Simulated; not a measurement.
# Si2ThMn2, PBE: a self-consistent calculation at fixed positions

Program: an electronic-structure code (development build), plane waves with its own PAW datasets. The cell is strained, with displaced atoms. It was generated, and needn't be a real material.

## Input

Lengths are in Å, energies in eV and positions fractional. Keys for the starting density, mixing and convergence are left out.

```yaml
crystal:
  lattice:
    - [0.022684, 4.020338, -6.9e-05]
    - [4.072542, 0.022684, 0.006136]
    - [2.039598, 2.021601, -5.437901]
  atoms:
    - { symbol: Si, position: [0.457627, 0.370449, 0.21505] }
    - { symbol: Si, position: [0.712928, 0.656701, 0.730888] }
    - { symbol: Th, position: [0.940607, 0.969829, 0.006811] }
    - { symbol: Mn, position: [0.74544, 0.359593, 0.472133] }
    - { symbol: Mn, position: [0.293843, 0.757749, 0.512793] }
kpoints:
  mp_grid: { grid: [5, 5, 4], shift: [0.5, 0.5, 0.5] }
magnetization:
  spin_polarized: false
scf:
  occupations: { method: gaussian, width: 0.0574 }
  lower_state_search: "off"
hamiltonian:
  pseudopotentials: { kind: paw }
  xc: pbe
basis:
  ecutwfc: 420
```

## Result

- Free energy: -22303.3722 eV per cell, -4460.6744 eV per atom (its zero depends on the PAW datasets)
- Energy extrapolated to zero smearing: -22303.3643 eV per cell
- Valence electrons: 50
- k-points at the start of the run: 50
- Spin: not polarised

Electrons near each atom are the smooth valence density's integral over a sphere (radii in Å: Si 1.40, Th 1.40, Mn 1.40). The spheres may overlap, only waves up to 11 Å⁻¹ are summed, and the values aren't ionic charges.

| Atom | Electrons |
|---|---|
| Si 1 | 3.70 |
| Si 2 | 3.79 |
| Th 3 | 8.63 |
| Mn 4 | 14.76 |
| Mn 5 | 14.72 |

Long-wave Fourier components of the smooth valence density, as its integral over the cell times exp(-iG·r), in electrons:

| h k l | d, Å | Re | Im |
|---|---|---|---|
| 0 0 1 | 5.441 | -17.8 | -1.57 |
| 0 1 0 | 3.818 | -3.65 | 4.03 |
| 0 1 1 | 3.810 | 6.97 | -0.82 |
| 1 0 1 | 3.771 | 9.35 | 2.40 |
| 1 0 0 | 3.771 | -0.46 | 3.90 |
| 1 1 1 | 2.877 | -13.7 | 9.62 |
| 1 -1 0 | 2.845 | -12.4 | -4.68 |
| 0 0 2 | 2.720 | 20.1 | 0.91 |
| 0 1 -1 | 2.713 | 11.8 | -3.03 |
| 0 1 2 | 2.705 | 2.54 | 0.89 |
| 1 0 2 | 2.693 | -3.97 | 0.86 |
| 1 0 -1 | 2.693 | 3.91 | 0.42 |
| 1 1 0 | 2.546 | 18.1 | -7.20 |
| 1 1 2 | 2.541 | 19.4 | -6.07 |

This state isn't known to be the ground state.
